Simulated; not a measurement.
# Na2Bi2Cs4Cl12, r2SCAN: a self-consistent calculation at fixed positions

Program: an electronic-structure code (development build), plane waves with its own PAW datasets. The cell is a slab in vacuum. It was generated, and needn't be a real material.

## Input

Lengths are in Å, energies in eV and positions fractional. Keys for the starting density, mixing and convergence are left out.

```yaml
crystal:
  lattice:
    - [7.861338, 0.0, 0.0]
    - [-0.014912, 7.810897, 0.0]
    - [0.0, 0.0, 25.60817045]
  atoms:
    - { symbol: Na, position: [0.873043, 0.137135, 0.33288998] }
    - { symbol: Na, position: [0.302764, 0.603019, 0.55133823] }
    - { symbol: Bi, position: [0.351831, 0.601065, 0.33380331] }
    - { symbol: Bi, position: [0.877478, 0.109832, 0.54827455] }
    - { symbol: Cs, position: [0.865286, 0.605566, 0.43348453] }
    - { symbol: Cs, position: [0.365109, 0.102275, 0.66807469] }
    - { symbol: Cs, position: [0.376049, 0.092115, 0.43243289] }
    - { symbol: Cs, position: [0.891842, 0.576668, 0.64550098] }
    - { symbol: Cl, position: [0.095542, 0.351413, 0.33503677] }
    - { symbol: Cl, position: [0.604838, 0.898778, 0.55566033] }
    - { symbol: Cl, position: [0.615428, 0.390266, 0.33192531] }
    - { symbol: Cl, position: [0.158851, 0.889502, 0.56237376] }
    - { symbol: Cl, position: [0.59737, 0.827811, 0.33534549] }
    - { symbol: Cl, position: [0.14741, 0.34725, 0.54479306] }
    - { symbol: Cl, position: [0.156245, 0.908874, 0.33856816] }
    - { symbol: Cl, position: [0.618866, 0.301547, 0.54601297] }
    - { symbol: Cl, position: [0.846939, 0.152853, 0.43893029] }
    - { symbol: Cl, position: [0.373598, 0.602086, 0.66431585] }
    - { symbol: Cl, position: [0.38492, 0.594191, 0.4291382] }
    - { symbol: Cl, position: [0.865582, 0.03758, 0.64926053] }
kpoints:
  mp_grid: { grid: [3, 3, 1], shift: [0.0, 0.5, 0.0] }
magnetization:
  spin_polarized: false
scf:
  occupations: { method: gaussian, width: 0.21 }
  lower_state_search: "off"
hamiltonian:
  pseudopotentials: { kind: paw }
  xc: r2scan
efield:
  axis: 3
  dipole_correction: true
  amplitude: -0.067
basis:
  ecutwfc: 500
```

## Result

- Free energy: -63579.0915 eV per cell, -3178.9546 eV per atom (its zero depends on the PAW datasets)
- Energy extrapolated to zero smearing: -63579.0915 eV per cell
- Valence electrons: 168
- k-points at the start of the run: 5
- Spin: not polarised

Electrons near each atom are the smooth valence density's integral over a sphere (radii in Å: Na 1.40, Bi 1.40, Cs 1.40, Cl 1.28). The spheres may overlap, only waves up to 11 Å⁻¹ are summed, and the values aren't ionic charges.

| Atom | Electrons |
|---|---|
| Na 1 | 8.27 |
| Na 2 | 8.36 |
| Bi 3 | 12.57 |
| Bi 4 | 12.55 |
| Cs 5 | 6.67 |
| Cs 6 | 6.66 |
| Cs 7 | 6.67 |
| Cs 8 | 6.66 |
| Cl 9 | 6.23 |
| Cl 10 | 6.20 |
| Cl 11 | 6.22 |
| Cl 12 | 6.23 |
| Cl 13 | 6.22 |
| Cl 14 | 6.25 |
| Cl 15 | 6.20 |
| Cl 16 | 6.23 |
| Cl 17 | 6.21 |
| Cl 18 | 6.18 |
| Cl 19 | 6.24 |
| Cl 20 | 6.22 |

Long-wave Fourier components of the smooth valence density, as the integral over the cell of the density times exp(-iG·r), in electrons:

| h k l | d, Å | Re | Im |
|---|---|---|---|
| 0 0 1 | 25.608 | -121 | -14.8 |
| 0 0 2 | 12.804 | 24.2 | 8.50 |
| 0 0 3 | 8.536 | 39.4 | 16.6 |
| 1 0 0 | 7.861 | 0.06 | -6.03 |
| 0 1 0 | 7.811 | 1.61 | -5.14 |
| 1 0 1 | 7.515 | -4.96 | 6.51 |
| 1 0 -1 | 7.515 | -0.12 | -2.69 |
| 0 1 1 | 7.471 | -2.82 | 14.9 |
| 0 1 -1 | 7.471 | -4.49 | -2.85 |
| 1 0 2 | 6.699 | 9.51 | -1.89 |
| 1 0 -2 | 6.699 | 3.12 | 12.9 |
| 0 1 2 | 6.668 | 5.70 | -18.7 |
| 0 1 -2 | 6.668 | 8.58 | 3.06 |
| 0 0 4 | 6.402 | -31.1 | -37.7 |

This state isn't known to be the ground state.
